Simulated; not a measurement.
# Sn2Ni2Th2, r2SCAN: a self-consistent calculation at fixed positions

Program: an electronic-structure code (development build), plane waves with its own PAW datasets. The cell is strained, with displaced atoms. It was generated, and needn't be a real material.

## Input

Lengths are in Å, energies in eV and positions fractional. Keys for the starting density, mixing and convergence are left out.

```yaml
crystal:
  lattice:
    - [-3.300876, 0.001434, 3.299556]
    - [3.302144, 0.000913, 3.300824]
    - [-0.000521, 6.602097, 0.002348]
  atoms:
    - { symbol: Sn, position: [0.982083, 0.982059, 0.018765] }
    - { symbol: Sn, position: [0.514207, 0.428093, 0.483199] }
    - { symbol: Ni, position: [0.933358, 0.481308, 0.302951] }
    - { symbol: Ni, position: [0.500029, 0.953422, 0.760983] }
    - { symbol: Th, position: [0.023796, 0.992077, 0.512948] }
    - { symbol: Th, position: [0.50014, 0.499263, 0.984419] }
kpoints:
  mp_grid: { grid: [4, 4, 3], shift: [0.0, 0.0, 0.5] }
magnetization:
  spin_polarized: false
scf:
  occupations: { method: cold, width: 0.132 }
  lower_state_search: "off"
hamiltonian:
  pseudopotentials: { kind: paw }
  xc: r2scan
basis:
  ecutwfc: 500
```

## Result

- Free energy: -50260.1304 eV per cell, -8376.6884 eV per atom (its zero depends on the PAW datasets)
- Energy extrapolated to zero smearing: -50260.1364 eV per cell
- Valence electrons: 88
- k-points at the start of the run: 26
- Spin: not polarised

Electrons near each atom are the smooth valence density's integral over a sphere (radii in Å: Sn 1.40, Ni 1.38, Th 1.40). The spheres may overlap, only waves up to 11 Å⁻¹ are summed, and the values aren't ionic charges.

| Atom | Electrons |
|---|---|
| Sn 1 | 12.37 |
| Sn 2 | 12.52 |
| Ni 3 | 17.90 |
| Ni 4 | 17.82 |
| Th 5 | 8.59 |
| Th 6 | 8.54 |

Long-wave Fourier components of the smooth valence density, as its integral over the cell times exp(-iG·r), in electrons:

| h k l | d, Å | Re | Im |
|---|---|---|---|
| 0 0 1 | 6.602 | -4.43 | -0.19 |
| 0 1 0 | 4.669 | 0.48 | -0.46 |
| 1 0 0 | 4.667 | -1.48 | 7.65 |
| 0 1 1 | 3.813 | 6.69 | 34.3 |
| 1 0 1 | 3.812 | 8.72 | -29.3 |
| 0 1 -1 | 3.811 | 19.5 | -22.4 |
| 1 0 -1 | 3.810 | -3.56 | 27.4 |
| 1 -1 0 | 3.301 | -1.87 | -5.59 |
| 0 0 2 | 3.301 | 0.84 | 10.7 |
| 1 1 0 | 3.300 | -0.02 | -6.78 |
| 1 -1 1 | 2.953 | -3.60 | 4.65 |
| 1 1 1 | 2.953 | 1.14 | -1.69 |
| 1 -1 -1 | 2.953 | 12.6 | 8.15 |
| 1 1 -1 | 2.951 | 5.35 | 4.28 |

This state isn't known to be the ground state.
